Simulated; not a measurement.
# O2Tb, PBE: a self-consistent calculation at fixed positions

Program: an electronic-structure code (development build), plane waves with its own PAW datasets. The cell is strained, with displaced atoms. It was generated, and needn't be a real material.

## Input

Lengths are in Å, energies in eV and positions fractional. Keys for the starting density, mixing and convergence are left out.

```yaml
crystal:
  lattice:
    - [-0.008442, 2.601638, 2.586042]
    - [2.512907, 0.033065, 2.544534]
    - [2.534542, 2.581766, 0.01143]
  atoms:
    - { symbol: O, position: [0.289445, 0.211408, 0.258734] }
    - { symbol: O, position: [0.745177, 0.70856, 0.742127] }
    - { symbol: Tb, position: [0.013661, 0.973005, 0.972442] }
kpoints:
  mp_grid: { grid: [6, 6, 6], shift: [0.5, 0.0, 0.5] }
magnetization:
  spin_polarized: false
scf:
  occupations: { method: fermi_dirac }
  lower_state_search: "off"
hamiltonian:
  pseudopotentials: { kind: paw }
  xc: pbe
basis:
  ecutwfc: 420
```

## Result

- Free energy: -11076.4820 eV per cell, -3692.1607 eV per atom (its zero depends on the PAW datasets)
- Energy extrapolated to zero smearing: -11076.2409 eV per cell
- Valence electrons: 31
- k-points at the start of the run: 108
- Spin: not polarised

Electrons near each atom are the smooth valence density's integral over a sphere (radii in Å: O 0.95, Tb 1.40). The spheres may overlap, only waves up to 11 Å⁻¹ are summed, and the values aren't ionic charges.

| Atom | Electrons |
|---|---|
| O 1 | 5.72 |
| O 2 | 5.72 |
| Tb 3 | 17.38 |

Long-wave Fourier components of the smooth valence density, as its integral over the cell times exp(-iG·r), in electrons:

| h k l | d, Å | Re | Im |
|---|---|---|---|
| 1 0 0 | 2.976 | 10.3 | -0.85 |
| 1 1 1 | 2.962 | 12.9 | 3.17 |
| 0 0 1 | 2.946 | 10.8 | 1.97 |
| 0 1 0 | 2.912 | 11.1 | 1.90 |
| 1 0 1 | 2.575 | 2.26 | 1.78 |
| 1 1 0 | 2.559 | 2.22 | -0.28 |
| 0 1 1 | 2.528 | 1.74 | 1.41 |
| 2 1 1 | 1.834 | 11.6 | 1.29 |
| 1 0 -1 | 1.809 | 11.5 | -2.22 |
| 1 1 2 | 1.809 | 10.9 | 3.40 |
| 1 -1 0 | 1.799 | 11.0 | -3.44 |
| 0 1 -1 | 1.797 | 11.4 | 1.28 |
| 1 2 1 | 1.788 | 10.4 | 4.55 |
| 2 1 2 | 1.558 | 3.15 | 1.62 |

This state isn't known to be the ground state.
